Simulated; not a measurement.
# Te2Lu2F2, PBE0: a self-consistent calculation at fixed positions

Program: an electronic-structure code (development build), plane waves with its own PAW datasets. The cell is a known structure type with other elements put in, at an estimated volume. It was generated, and needn't be a real material.

## Input

Lengths are in Å, energies in eV and positions fractional. Keys for the starting density, mixing and convergence are left out.

```yaml
crystal:
  lattice:
    - [4.279384, 0.0, 0.0]
    - [-2.139692, 3.706061, 0.0]
    - [-2.139692, 1.235354, 8.839212]
  atoms:
    - { symbol: Te, position: [0.3911, 0.6089, 0.1733] }
    - { symbol: Te, position: [0.6089, 0.3911, 0.8267] }
    - { symbol: Lu, position: [0.5, 0.5, 0.5] }
    - { symbol: F, position: [0.1673, 0.8327, 0.5019] }
    - { symbol: F, position: [0.8327, 0.1673, 0.4981] }
    - { symbol: Lu, position: [0.0, 0.0, 0.0] }
kpoints:
  mp_grid: { grid: [3, 3, 1], shift: [0, 0, 0] }
magnetization:
  spin_polarized: false
scf:
  occupations: { method: fermi_dirac }
hamiltonian:
  pseudopotentials: { kind: paw }
  xc: pbe0
total_charge: -2
basis:
  ecutwfc: 420
```

## Result

The hybrid ran on the mesh above. Its free energy and density were then corrected to a 5×5×2 mesh, by adding the change that a PBE run showed between the two meshes.

- Free energy: -45028.2280 eV per cell, -7504.7047 eV per atom (its zero depends on the PAW datasets)
- Valence electrons: 98
- k-points at the start of the run: 4
- Spin: not polarised

Electrons near each atom are the smooth valence density's integral over a sphere (radii in Å: Te 1.40, Lu 1.40, F 0.96). The spheres may overlap, only waves up to 11 Å⁻¹ are summed, and the values aren't ionic charges.

| Atom | Electrons |
|---|---|
| Te 1 | 14.47 |
| Te 2 | 14.47 |
| Lu 3 | 22.85 |
| F 4 | 6.77 |
| F 5 | 6.77 |
| Lu 6 | 23.21 |

Long-wave Fourier components of the smooth valence density, as its integral over the cell times exp(-iG·r), in electrons:

| h k l | d, Å | Re | Im |
|---|---|---|---|
| 0 0 1 | 8.839 | 0.37 | 0.00 |
| 0 0 2 | 4.420 | 39.2 | 0.00 |
| 1 0 0 | 3.670 | -11.0 | 0.00 |
| 0 1 0 | 3.670 | -11.0 | 0.00 |
| 1 -1 -1 | 3.670 | -11.0 | 0.00 |
| 1 0 -1 | 3.569 | 36.0 | 0.00 |
| 1 -1 0 | 3.569 | 36.0 | 0.00 |
| 0 1 1 | 3.569 | 36.0 | 0.00 |
| 1 0 1 | 3.235 | 11.8 | 0.00 |
| 1 -1 -2 | 3.235 | 11.8 | 0.00 |
| 0 1 -1 | 3.235 | 11.8 | 0.00 |
| 1 0 -2 | 3.038 | 24.1 | 0.00 |
| 0 1 2 | 3.038 | 24.1 | 0.00 |
| 1 -1 1 | 3.038 | 24.1 | 0.00 |

This state isn't known to be the ground state.
